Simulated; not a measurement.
# Co4Br2Sb6, PBE: a self-consistent calculation at fixed positions

Program: an electronic-structure code (development build), plane waves with its own PAW datasets. The cell is a known structure type with other elements put in, then strained and with its atoms displaced. It was generated, and needn't be a real material.

## Input

Lengths are in Å, energies in eV and positions fractional. Keys for the starting density, mixing and convergence are left out.

```yaml
crystal:
  lattice:
    - [5.354603, 4.067385, -0.015608]
    - [5.355736, -4.068877, -0.001824]
    - [0.008936, 0.009303, -5.479488]
  atoms:
    - { symbol: Co, position: [0.2027, 0.183347, 0.984701] }
    - { symbol: Co, position: [0.766519, 0.814937, 0.50452] }
    - { symbol: Co, position: [0.802171, 0.807585, 0.012952] }
    - { symbol: Co, position: [0.186699, 0.221857, 0.513221] }
    - { symbol: Br, position: [0.322448, 0.67694, 0.7464] }
    - { symbol: Br, position: [0.650597, 0.367085, 0.244345] }
    - { symbol: Sb, position: [0.564444, 0.081057, 0.707192] }
    - { symbol: Sb, position: [0.443829, 0.934424, 0.25104] }
    - { symbol: Sb, position: [0.053805, 0.560326, 0.255798] }
    - { symbol: Sb, position: [0.913346, 0.421085, 0.781321] }
    - { symbol: Sb, position: [0.926728, 0.046975, 0.75342] }
    - { symbol: Sb, position: [0.077001, 0.92198, 0.232127] }
kpoints:
  mp_grid: { grid: [3, 3, 4], shift: [0.0, 0.5, 0.0] }
magnetization:
  spin_polarized: false
scf:
  occupations: { method: fermi_dirac }
  lower_state_search: "off"
hamiltonian:
  pseudopotentials: { kind: paw }
  xc: pbe
basis:
  ecutwfc: 420
```

## Result

- Free energy: -64969.6864 eV per cell, -5414.1405 eV per atom (its zero depends on the PAW datasets)
- Energy extrapolated to zero smearing: -64969.5145 eV per cell
- Valence electrons: 172
- k-points at the start of the run: 19
- Spin: not polarised

Electrons near each atom are the smooth valence density's integral over a sphere (radii in Å: Co 1.39, Br 1.40, Sb 1.40). The spheres may overlap, only waves up to 11 Å⁻¹ are summed, and the values aren't ionic charges.

| Atom | Electrons |
|---|---|
| Co 1 | 16.91 |
| Co 2 | 17.06 |
| Co 3 | 16.96 |
| Co 4 | 16.78 |
| Br 5 | 6.09 |
| Br 6 | 6.06 |
| Sb 7 | 13.51 |
| Sb 8 | 13.40 |
| Sb 9 | 13.35 |
| Sb 10 | 13.33 |
| Sb 11 | 13.66 |
| Sb 12 | 13.53 |

Long-wave Fourier components of the smooth valence density, as its integral over the cell times exp(-iG·r), in electrons:

| h k l | d, Å | Re | Im |
|---|---|---|---|
| 0 1 0 | 6.480 | 38.3 | 0.03 |
| 1 0 0 | 6.478 | 33.9 | 3.29 |
| 0 0 1 | 5.479 | 0.26 | 1.35 |
| 1 1 0 | 5.355 | -46.4 | -0.88 |
| 1 0 1 | 4.193 | -9.16 | -0.57 |
| 0 1 -1 | 4.186 | -23.2 | -0.55 |
| 0 1 1 | 4.183 | 22.8 | 4.08 |
| 1 0 -1 | 4.174 | 23.7 | -2.14 |
| 1 -1 0 | 4.068 | 23.2 | 2.43 |
| 1 1 1 | 3.836 | 5.53 | -1.13 |
| 1 1 -1 | 3.824 | 4.69 | -6.26 |
| 1 -1 1 | 3.272 | -16.2 | -6.36 |
| 1 2 0 | 3.270 | -29.8 | 6.41 |
| 2 1 0 | 3.269 | -26.2 | -4.09 |

This state isn't known to be the ground state.
